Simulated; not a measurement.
# Mg4Ru4Eu4, r2SCAN +U: a self-consistent calculation at fixed positions

Program: an electronic-structure code (development build), plane waves with its own PAW datasets. The cell is a known structure type with other elements put in, at an estimated volume. It was generated, and needn't be a real material.

## Input

Lengths are in Å, energies in eV and positions fractional. Keys for the starting density, mixing and convergence are left out.

```yaml
crystal:
  lattice:
    - [7.489417, 0.0, 0.0]
    - [0.0, 4.374034, 0.0]
    - [0.0, 0.0, 8.606297]
  atoms:
    - { symbol: Mg, position: [0.1368, 0.25, 0.0623] }
    - { symbol: Mg, position: [0.3632, 0.75, 0.5623] }
    - { symbol: Mg, position: [0.6368, 0.25, 0.4377] }
    - { symbol: Mg, position: [0.8632, 0.75, 0.9377] }
    - { symbol: Ru, position: [0.2748, 0.25, 0.37819] }
    - { symbol: Ru, position: [0.2252, 0.75, 0.87819] }
    - { symbol: Ru, position: [0.7748, 0.25, 0.12181] }
    - { symbol: Ru, position: [0.7252, 0.75, 0.62181] }
    - { symbol: Eu, position: [0.0298, 0.25, 0.67711] }
    - { symbol: Eu, position: [0.4702, 0.75, 0.17711] }
    - { symbol: Eu, position: [0.5298, 0.25, 0.82289] }
    - { symbol: Eu, position: [0.9702, 0.75, 0.32289] }
kpoints:
  mp_grid: { grid: [3, 4, 2], shift: [0.5, 0.0, 0.0] }
magnetization:
  spin_polarized: false
scf:
  occupations: { method: fermi_dirac }
hamiltonian:
  pseudopotentials: { kind: paw }
  xc: r2scan
  hubbard: { projectors: atomic, sites: [{ species: Eu, l: f, u_eff: 3.46 }] }
basis:
  ecutwfc: 500
```

## Result

- Free energy: -66357.5235 eV per cell, -5529.7936 eV per atom (its zero depends on the PAW datasets)
- Energy extrapolated to zero smearing: -66357.3797 eV per cell
- Valence electrons: 172
- k-points at the start of the run: 14 (the crystal's symmetry wasn't imposed)
- Spin: not polarised

Electrons near each atom are the smooth valence density's integral over a sphere (radii in Å: Mg 1.40, Ru 1.40, Eu 1.40). The spheres may overlap, only waves up to 11 Å⁻¹ are summed, and the values aren't ionic charges.

| Atom | Electrons |
|---|---|
| Mg 1 | 9.05 |
| Mg 2 | 9.04 |
| Mg 3 | 9.04 |
| Mg 4 | 9.05 |
| Ru 5 | 15.04 |
| Ru 6 | 15.04 |
| Ru 7 | 15.04 |
| Ru 8 | 15.04 |
| Eu 9 | 14.56 |
| Eu 10 | 14.56 |
| Eu 11 | 14.56 |
| Eu 12 | 14.56 |

Eigenvalues of the Hubbard occupation matrices (for one spin):

- Eu 9 4f: 0.02 0.02 0.02 0.03 1.00 1.00 1.00
- Eu 10 4f: 0.02 0.02 0.02 0.03 1.00 1.00 1.00
- Eu 11 4f: 0.02 0.02 0.02 0.03 1.00 1.00 1.00
- Eu 12 4f: 0.02 0.02 0.02 0.03 1.00 1.00 1.00

Long-wave Fourier components of the smooth valence density, as its integral over the cell times exp(-iG·r), in electrons:

| h k l | d, Å | Re | Im |
|---|---|---|---|
| 1 0 1 | 5.650 | 3.28 | 0.00 |
| 1 0 -1 | 5.650 | 3.28 | 0.00 |
| 0 0 2 | 4.303 | -4.76 | 0.00 |
| 0 1 1 | 3.899 | -3.31 | 0.00 |
| 0 1 -1 | 3.899 | 3.30 | 0.00 |
| 2 0 0 | 3.745 | -6.59 | 0.00 |
| 1 0 2 | 3.731 | 22.3 | 0.00 |
| 1 0 -2 | 3.731 | -22.3 | 0.00 |
| 1 1 1 | 3.459 | 13.5 | 0.00 |
| 1 1 -1 | 3.459 | 13.5 | 0.00 |
| 1 -1 1 | 3.459 | -13.5 | 0.00 |
| 1 -1 -1 | 3.459 | -13.5 | 0.00 |
| 2 0 1 | 3.434 | 11.8 | 0.00 |
| 2 0 -1 | 3.434 | -11.8 | 0.00 |

This state isn't known to be the ground state.
